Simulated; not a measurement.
# LuF6Rb2K, PBE: a self-consistent calculation at fixed positions

Program: an electronic-structure code (development build), plane waves with its own PAW datasets. The cell is a known structure type with other elements put in, at an estimated volume. It was generated, and needn't be a real material.

## Input

Lengths are in Å, energies in eV and positions fractional. Keys for the starting density, mixing and convergence are left out.

```yaml
crystal:
  lattice:
    - [0.0, 6.436419, 0.0]
    - [6.436419, 0.0, 0.0]
    - [3.218209, 3.218209, -4.557866]
  atoms:
    - { symbol: Lu, position: [0.0, 0.0, 0.0] }
    - { symbol: F, position: [0.221, 0.221, 0.558] }
    - { symbol: F, position: [0.779, 0.779, 0.442] }
    - { symbol: F, position: [0.243, 0.196, 0.0] }
    - { symbol: F, position: [0.196, 0.757, 0.0] }
    - { symbol: F, position: [0.757, 0.804, 0.0] }
    - { symbol: F, position: [0.804, 0.243, 0.0] }
    - { symbol: Rb, position: [0.25, 0.75, 0.5] }
    - { symbol: Rb, position: [0.75, 0.25, 0.5] }
    - { symbol: K, position: [0.5, 0.5, 0.0] }
kpoints:
  mp_grid: { grid: [4, 4, 4], shift: [0.0, 0.0, 0.0] }
magnetization:
  spin_polarized: false
scf:
  occupations: { method: fermi_dirac }
  lower_state_search: "off"
hamiltonian:
  pseudopotentials: { kind: paw }
  xc: pbe
basis:
  ecutwfc: 420
```

## Result

- Free energy: -27670.3887 eV per cell, -2767.0389 eV per atom (its zero depends on the PAW datasets)
- Energy extrapolated to zero smearing: -27670.3887 eV per cell
- Valence electrons: 94
- k-points at the start of the run: 14
- Spin: not polarised

Electrons near each atom are the smooth valence density's integral over a sphere (radii in Å: Lu 1.40, F 0.96, Rb 1.40, K 1.40). The spheres may overlap, only waves up to 11 Å⁻¹ are summed, and the values aren't ionic charges.

| Atom | Electrons |
|---|---|
| Lu 1 | 23.86 |
| F 2 | 6.75 |
| F 3 | 6.75 |
| F 4 | 6.76 |
| F 5 | 6.76 |
| F 6 | 6.76 |
| F 7 | 6.76 |
| Rb 8 | 7.44 |
| Rb 9 | 7.44 |
| K 10 | 7.91 |

Long-wave Fourier components of the smooth valence density, as the integral over the cell of the density times exp(-iG·r), in electrons:

| h k l | d, Å | Re | Im |
|---|---|---|---|
| 0 1 1 | 5.258 | 21.7 | 0.00 |
| 1 0 1 | 5.258 | 21.7 | 0.00 |
| 0 1 0 | 5.258 | 21.7 | 0.00 |
| 1 0 0 | 5.258 | 21.7 | 0.00 |
| 0 0 1 | 4.558 | 28.9 | 0.00 |
| 1 1 1 | 4.551 | 28.4 | 0.00 |
| 1 -1 0 | 4.551 | 28.4 | 0.00 |
| 1 1 2 | 3.221 | 22.0 | 0.00 |
| 1 1 0 | 3.221 | 22.0 | 0.00 |
| 1 -1 1 | 3.221 | 22.0 | 0.00 |
| 1 -1 -1 | 3.221 | 22.0 | 0.00 |
| 0 2 1 | 3.218 | 23.5 | 0.00 |
| 2 0 1 | 3.218 | 23.5 | 0.00 |
| 0 1 2 | 2.748 | 10.2 | 0.00 |

This state isn't known to be the ground state.
